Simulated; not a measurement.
# Sn2Tl2Cd2, r2SCAN: a self-consistent calculation at fixed positions

Program: an electronic-structure code (development build), plane waves with its own PAW datasets. The cell is a known structure type with other elements put in, then strained and with its atoms displaced. It was generated, and needn't be a real material.

## Input

Lengths are in Å, energies in eV and positions fractional. Keys for the starting density, mixing and convergence are left out.

```yaml
crystal:
  lattice:
    - [2.375717, 4.083213, -0.00085]
    - [-2.326931, 4.055046, -0.036349]
    - [0.074358, -0.044988, 9.742828]
  atoms:
    - { symbol: Sn, position: [0.321781, 0.328545, 0.233516] }
    - { symbol: Sn, position: [0.699091, 0.668475, 0.732399] }
    - { symbol: Tl, position: [0.972432, 0.986092, 0.007797] }
    - { symbol: Tl, position: [0.955762, 0.030189, 0.513336] }
    - { symbol: Cd, position: [0.359918, 0.323342, 0.77384] }
    - { symbol: Cd, position: [0.641091, 0.714209, 0.25283] }
kpoints:
  mp_grid: { grid: [5, 5, 2], shift: [0.0, 0.5, 0.5] }
magnetization:
  spin_polarized: false
scf:
  occupations: { method: fermi_dirac, width: 0.0525 }
  lower_state_search: "off"
hamiltonian:
  pseudopotentials: { kind: paw }
  xc: r2scan
basis:
  ecutwfc: 500
```

## Result

- Free energy: -51529.5166 eV per cell, -8588.2528 eV per atom (its zero depends on the PAW datasets)
- Energy extrapolated to zero smearing: -51529.4936 eV per cell
- Valence electrons: 94
- k-points at the start of the run: 25
- Spin: not polarised

Electrons near each atom are the smooth valence density's integral over a sphere (radii in Å: Sn 1.40, Tl 1.40, Cd 1.40). The spheres may overlap, only waves up to 11 Å⁻¹ are summed, and the values aren't ionic charges.

| Atom | Electrons |
|---|---|
| Sn 1 | 12.30 |
| Sn 2 | 12.27 |
| Tl 3 | 11.19 |
| Tl 4 | 11.18 |
| Cd 5 | 18.81 |
| Cd 6 | 18.86 |

Long-wave Fourier components of the smooth valence density, as its integral over the cell times exp(-iG·r), in electrons:

| h k l | d, Å | Re | Im |
|---|---|---|---|
| 0 0 1 | 9.742 | 2.45 | 0.20 |
| 0 0 2 | 4.871 | -35.1 | -1.75 |
| 1 0 0 | 4.093 | -10.2 | 4.57 |
| 1 1 0 | 4.069 | -11.3 | 5.78 |
| 0 1 0 | 4.050 | -2.60 | 0.26 |
| 1 0 1 | 3.785 | 4.43 | -3.27 |
| 1 1 -1 | 3.767 | 10.1 | 2.63 |
| 0 1 -1 | 3.764 | -12.6 | 1.41 |
| 1 0 -1 | 3.762 | -6.78 | -6.22 |
| 1 1 1 | 3.742 | -11.8 | 8.02 |
| 0 1 1 | 3.716 | 11.0 | -4.96 |
| 0 0 3 | 3.247 | -5.08 | 2.20 |
| 1 0 2 | 3.147 | 40.9 | -1.12 |
| 0 1 -2 | 3.142 | 28.0 | -0.20 |

This state isn't known to be the ground state.
